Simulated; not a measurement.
# SH2, r2SCAN: a self-consistent calculation at fixed positions

Program: an electronic-structure code (development build), plane waves with its own PAW datasets. The system is an isolated atom, molecule or cluster in a periodic box.

## Input

Lengths are in Å, energies in eV and positions fractional. Keys for the starting density, mixing and convergence are left out.

```yaml
crystal:
  lattice:
    - [10.07366, 0.0, 0.0]
    - [0.0, 8.810171, 0.0]
    - [0.0, 0.0, 9.133364]
  atoms:
    - { symbol: S, position: [0.466484258, 0.505441081, 0.431522402], spin: 1.0 }
    - { symbol: H, position: [0.414071089, 0.540242515, 0.568477598] }
    - { symbol: H, position: [0.585928911, 0.459757485, 0.484264648] }
kpoints:
  mp_grid: { grid: [1, 1, 1], shift: [0.0, 0.0, 0.0] }
magnetization:
  spin_polarized: true
scf:
  occupations: { method: fermi_dirac }
hamiltonian:
  pseudopotentials: { kind: paw }
  xc: r2scan
basis:
  ecutwfc: 500
total_charge: 1
```

## Result

- Free energy: -930.0589 eV per cell, -310.0196 eV per atom (its zero depends on the PAW datasets)
- Energy extrapolated to zero smearing: -930.0589 eV per cell
- Valence electrons: 7
- k-points at the start of the run: 1
- Spin: collinear
- Total spin moment of the cell: about 1.0 μB

Electrons near each atom are the smooth valence density's integral over a sphere (radii in Å: S 1.32, H 0.66). The spheres may overlap, only waves up to 11 Å⁻¹ are summed, and the values aren't ionic charges. The spin moments are the program's own, from other spheres that don't overlap.

| Atom | Electrons | Spin moment, μB |
|---|---|---|
| S 1 | 5.20 | 0.15 |
| H 2 | 0.68 | -0.01 |
| H 3 | 0.72 | -0.01 |

Long-wave Fourier components of the smooth valence density, as its integral over the cell times exp(-iG·r), in electrons:

| h k l | d, Å | Re | Im |
|---|---|---|---|
| 1 0 0 | 10.074 | -6.29 | -1.06 |
| 0 0 1 | 9.133 | -5.98 | -1.84 |
| 0 1 0 | 8.810 | -6.44 | 0.17 |
| 1 0 1 | 6.766 | 5.14 | 2.54 |
| 1 0 -1 | 6.766 | 5.60 | -0.84 |
| 1 1 0 | 6.632 | 5.99 | 0.81 |
| 1 -1 0 | 6.632 | 5.57 | 1.12 |
| 0 1 1 | 6.341 | 5.49 | 1.55 |
| 0 1 -1 | 6.341 | 5.53 | -1.81 |
| 1 1 1 | 5.366 | -4.91 | -2.20 |
| 1 1 -1 | 5.366 | -5.36 | 0.87 |
| 1 -1 1 | 5.366 | -4.55 | -2.45 |
| 1 -1 -1 | 5.366 | -4.94 | 0.66 |
| 2 0 0 | 5.037 | 4.49 | 1.68 |

This state isn't known to be the ground state.
